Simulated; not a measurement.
# Ca4AgCdAs4, r2SCAN: a self-consistent calculation at fixed positions

Program: an electronic-structure code (development build), plane waves with its own PAW datasets. The cell is a crystal's, with a point defect. It was generated, and needn't be a real material.

## Input

Lengths are in Å, energies in eV and positions fractional. Keys for the starting density, mixing and convergence are left out.

```yaml
crystal:
  lattice:
    - [4.350957, -0.016882, -0.006187]
    - [2.20776, -8.255628, -0.018605]
    - [0.010238, -0.013423, -7.153363]
  atoms:
    - { symbol: Ca, position: [0.191864, 0.398788, 0.473152] }
    - { symbol: Ca, position: [0.671294, 0.583685, 0.888937] }
    - { symbol: Ca, position: [0.538743, 0.057996, 0.765125] }
    - { symbol: Ca, position: [0.55567, 0.924978, 0.265337] }
    - { symbol: Ag, position: [0.09182, 0.796546, 0.635365] }
    - { symbol: Cd, position: [0.893365, 0.214084, 0.126758] }
    - { symbol: As, position: [0.118199, 0.86704, 0.017559] }
    - { symbol: As, position: [0.976768, 0.1426, 0.482604] }
    - { symbol: As, position: [0.26724, 0.384846, 0.997412] }
    - { symbol: As, position: [0.677815, 0.657114, 0.496498] }
kpoints:
  mp_grid: { grid: [4, 3, 3], shift: [0.0, 0.0, 0.5] }
magnetization:
  spin_polarized: false
scf:
  occupations: { method: gaussian, width: 0.0124 }
  lower_state_search: "off"
hamiltonian:
  pseudopotentials: { kind: paw }
  xc: r2scan
basis:
  ecutwfc: 500
```

## Result

- Free energy: -42625.9430 eV per cell, -4262.5943 eV per atom (its zero depends on the PAW datasets)
- Energy extrapolated to zero smearing: -42625.9430 eV per cell
- Valence electrons: 139
- k-points at the start of the run: 19
- Spin: not polarised

Electrons near each atom are the smooth valence density's integral over a sphere (radii in Å: Ca 1.40, Ag 1.40, Cd 1.40, As 1.40). The spheres may overlap, only waves up to 11 Å⁻¹ are summed, and the values aren't ionic charges.

| Atom | Electrons |
|---|---|
| Ca 1 | 8.49 |
| Ca 2 | 8.44 |
| Ca 3 | 8.39 |
| Ca 4 | 8.50 |
| Ag 5 | 18.09 |
| Cd 6 | 18.78 |
| As 7 | 14.08 |
| As 8 | 14.19 |
| As 9 | 14.11 |
| As 10 | 14.18 |

Long-wave Fourier components of the smooth valence density, as its integral over the cell times exp(-iG·r), in electrons:

| h k l | d, Å | Re | Im |
|---|---|---|---|
| 0 1 0 | 8.247 | 10.7 | 0.79 |
| 0 0 1 | 7.153 | -0.61 | 0.98 |
| 0 1 1 | 5.414 | -22.0 | -19.1 |
| 0 1 -1 | 5.394 | 19.2 | -10.9 |
| 1 1 0 | 4.215 | 13.0 | -8.04 |
| 1 0 0 | 4.199 | 25.5 | -2.20 |
| 0 2 0 | 4.123 | -19.3 | 4.14 |
| 1 1 1 | 3.637 | -5.84 | 6.85 |
| 1 1 -1 | 3.626 | 23.0 | 7.78 |
| 1 0 1 | 3.624 | 4.81 | -13.0 |
| 1 0 -1 | 3.618 | -11.6 | -4.98 |
| 0 2 1 | 3.578 | 9.31 | 26.8 |
| 0 0 2 | 3.577 | 36.9 | -17.2 |
| 0 2 -1 | 3.567 | 3.17 | 18.8 |

This state isn't known to be the ground state.
